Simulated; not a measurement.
# CdMg2OF3, PBE with spin-orbit coupling: a self-consistent calculation at fixed positions

Program: an electronic-structure code (development build), plane waves with its own PAW datasets. The cell is a crystal's, with a point defect. It was generated, and needn't be a real material.

## Input

Lengths are in Å, energies in eV and positions fractional. Keys for the starting density, mixing and convergence are left out.

```yaml
crystal:
  lattice:
    - [4.224635, 0.007094, 0.006901]
    - [0.007094, 4.228317, 0.030064]
    - [0.006901, 0.030064, 4.222142]
  atoms:
    - { symbol: Cd, position: [0.950105, 0.477813, 0.478297] }
    - { symbol: Mg, position: [0.544859, 0.004395, 0.553957] }
    - { symbol: Mg, position: [0.454344, 0.47836, 0.991824] }
    - { symbol: O, position: [0.531914, 0.514684, 0.522454] }
    - { symbol: F, position: [0.487598, 0.994126, 0.049632] }
    - { symbol: F, position: [0.020043, 0.495827, 0.98028] }
    - { symbol: F, position: [0.012441, 0.971832, 0.528381] }
kpoints:
  mp_grid: { grid: [4, 4, 4], shift: [0.0, 0.5, 0.5] }
magnetization:
  noncollinear: true
  spin_orbit: true
scf:
  occupations: { method: cold, width: 0.0432 }
hamiltonian:
  pseudopotentials: { kind: paw_fr }
  xc: pbe
basis:
  ecutwfc: 420
```

## Result

- Free energy: -15099.1308 eV per cell, -2157.0187 eV per atom (its zero depends on the PAW datasets)
- Energy extrapolated to zero smearing: -15099.1308 eV per cell
- Valence electrons: 67
- k-points at the start of the run: 32
- Spin: spinor wavefunctions, with every site's spin moment under 0.01 μB

Electrons near each atom are the smooth valence density's integral over a sphere (radii in Å: Cd 1.40, Mg 1.40, O 0.95, F 0.96). The spheres may overlap, only waves up to 11 Å⁻¹ are summed, and the values aren't ionic charges.

| Atom | Electrons |
|---|---|
| Cd 1 | 19.70 |
| Mg 2 | 9.57 |
| Mg 3 | 9.80 |
| O 4 | 5.91 |
| F 5 | 6.75 |
| F 6 | 6.81 |
| F 7 | 6.79 |

Long-wave Fourier components of the smooth valence density, as its integral over the cell times exp(-iG·r), in electrons:

| h k l | d, Å | Re | Im |
|---|---|---|---|
| 0 1 0 | 4.228 | -15.0 | -1.93 |
| 1 0 0 | 4.225 | 0.89 | 4.17 |
| 0 0 1 | 4.222 | -14.7 | 1.60 |
| 0 1 1 | 3.009 | -1.75 | 1.55 |
| 1 1 0 | 2.993 | -13.4 | -1.63 |
| 1 0 1 | 2.991 | -13.8 | -11.2 |
| 1 -1 0 | 2.983 | -14.1 | -0.68 |
| 1 0 -1 | 2.981 | -13.6 | -7.83 |
| 0 1 -1 | 2.966 | -1.19 | -1.96 |
| 1 1 1 | 2.456 | 2.60 | 8.35 |
| 1 -1 -1 | 2.445 | 6.53 | 1.45 |
| 1 1 -1 | 2.428 | 5.85 | 4.42 |
| 1 -1 1 | 2.428 | 5.05 | 5.56 |
| 0 2 0 | 2.114 | 37.0 | 5.46 |

This state isn't known to be the ground state.
